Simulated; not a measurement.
# SiTe2, HSE06 with spin-orbit coupling: a self-consistent calculation at fixed positions

Program: an electronic-structure code (development build), plane waves with its own PAW datasets. The cell is a known structure type with other elements put in, at an estimated volume. It was generated, and needn't be a real material.

## Input

Lengths are in Å, energies in eV and positions fractional. Keys for the starting density, mixing and convergence are left out.

```yaml
crystal:
  lattice:
    - [3.979996, 0.0, 0.0]
    - [-1.989998, 3.446778, 0.0]
    - [0.0, 0.0, 5.461608]
  atoms:
    - { symbol: Si, position: [0.0, 0.0, 0.0] }
    - { symbol: Te, position: [0.33333, 0.66667, 0.25] }
    - { symbol: Te, position: [0.66667, 0.33333, 0.75] }
kpoints:
  mp_grid: { grid: [3, 3, 2], shift: [0, 0, 0] }
magnetization:
  noncollinear: true
  spin_orbit: true
scf:
  occupations: { method: fermi_dirac }
hamiltonian:
  pseudopotentials: { kind: paw_fr }
  xc: hse06
basis:
  ecutwfc: 420
```

## Result

The hybrid ran on the mesh above. Its free energy and density were then corrected to a 5×5×4 mesh, by adding the change that a PBE run showed between the two meshes.

- Free energy: -14600.1282 eV per cell, -4866.7094 eV per atom (its zero depends on the PAW datasets)
- Valence electrons: 36
- k-points at the start of the run: 6
- Spin: spinor wavefunctions, with every site's spin moment under 0.01 μB

Electrons near each atom are the smooth valence density's integral over a sphere (radii in Å: Si 1.40, Te 1.40). The spheres may overlap, only waves up to 11 Å⁻¹ are summed, and the values aren't ionic charges.

| Atom | Electrons |
|---|---|
| Si 1 | 3.35 |
| Te 2 | 14.18 |
| Te 3 | 14.18 |

Long-wave Fourier components of the smooth valence density, as its integral over the cell times exp(-iG·r), in electrons:

| h k l | d, Å | Re | Im |
|---|---|---|---|
| 0 0 1 | 5.462 | 2.64 | 0.00 |
| 1 0 0 | 3.447 | -9.04 | 0.00 |
| 0 1 0 | 3.447 | -9.04 | 0.00 |
| 1 -1 0 | 3.447 | -9.04 | 0.00 |
| 1 0 1 | 2.915 | -15.0 | 0.00 |
| 1 0 -1 | 2.915 | 16.8 | 0.00 |
| 0 1 1 | 2.915 | 16.8 | 0.00 |
| 0 1 -1 | 2.915 | -15.0 | 0.00 |
| 1 -1 1 | 2.915 | 16.8 | 0.00 |
| 1 -1 -1 | 2.915 | -15.0 | 0.00 |
| 0 0 2 | 2.731 | -16.4 | 0.00 |
| 0 1 2 | 2.140 | 6.67 | 0.00 |
| 0 1 -2 | 2.140 | 6.55 | 0.00 |
| 1 0 2 | 2.140 | 6.55 | 0.00 |

This state isn't known to be the ground state.
